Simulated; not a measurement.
# Lu2Zn2, PBE with spin-orbit coupling: a self-consistent calculation at fixed positions

Program: an electronic-structure code (development build), plane waves with its own PAW datasets. The cell is a known structure type with other elements put in, at an estimated volume, with no exact symmetry. It was generated, and needn't be a real material.

## Input

Lengths are in Å, energies in eV and positions fractional. Keys for the starting density, mixing and convergence are left out.

```yaml
crystal:
  lattice:
    - [7.06719761, 0.08142062, -0.10728645]
    - [0.04070981, 3.52744032, 0.00335881]
    - [-0.05364322, 0.00335881, 3.43068277]
  atoms:
    - { symbol: Lu, position: [0.991797, 0.089354, 0.057214] }
    - { symbol: Lu, position: [0.506301, 0.051339, 0.994423] }
    - { symbol: Zn, position: [0.212407, 0.513578, 0.484091] }
    - { symbol: Zn, position: [0.737761, 0.438952, 0.465975] }
kpoints:
  mp_grid: { grid: [3, 5, 5], shift: [0.5, 0.0, 0.0] }
magnetization:
  noncollinear: true
  spin_orbit: true
scf:
  occupations: { method: fermi_dirac }
hamiltonian:
  pseudopotentials: { kind: paw_fr }
  xc: pbe
basis:
  ecutwfc: 420
```

## Result

- Free energy: -36137.8879 eV per cell, -9034.4720 eV per atom (its zero depends on the PAW datasets)
- Energy extrapolated to zero smearing: -36137.8366 eV per cell
- Valence electrons: 74
- k-points at the start of the run: 38
- Spin: spinor wavefunctions, with every site's spin moment under 0.01 μB

Electrons near each atom are the smooth valence density's integral over a sphere (radii in Å: Lu 1.40, Zn 1.40). The spheres may overlap, only waves up to 11 Å⁻¹ are summed, and the values aren't ionic charges.

| Atom | Electrons |
|---|---|
| Lu 1 | 22.96 |
| Lu 2 | 22.86 |
| Zn 3 | 11.31 |
| Zn 4 | 11.43 |

Long-wave Fourier components of the smooth valence density, as its integral over the cell times exp(-iG·r), in electrons:

| h k l | d, Å | Re | Im |
|---|---|---|---|
| 1 0 0 | 7.063 | 1.76 | 2.38 |
| 2 0 0 | 3.532 | 20.0 | -5.19 |
| 0 1 0 | 3.527 | 15.8 | -18.6 |
| 0 0 1 | 3.429 | 17.8 | -8.73 |
| 1 1 0 | 3.185 | 1.49 | -1.56 |
| 1 -1 0 | 3.127 | -7.86 | 5.17 |
| 1 0 -1 | 3.123 | -3.76 | 8.34 |
| 1 0 1 | 3.048 | -1.17 | -5.29 |
| 2 1 0 | 2.525 | 41.2 | -5.99 |
| 2 0 -1 | 2.499 | 43.2 | 7.31 |
| 2 -1 0 | 2.467 | 40.0 | 15.1 |
| 0 1 1 | 2.462 | 37.0 | -11.9 |
| 0 1 -1 | 2.456 | 43.3 | -8.37 |
| 2 0 1 | 2.423 | 42.2 | 2.20 |

This state isn't known to be the ground state.
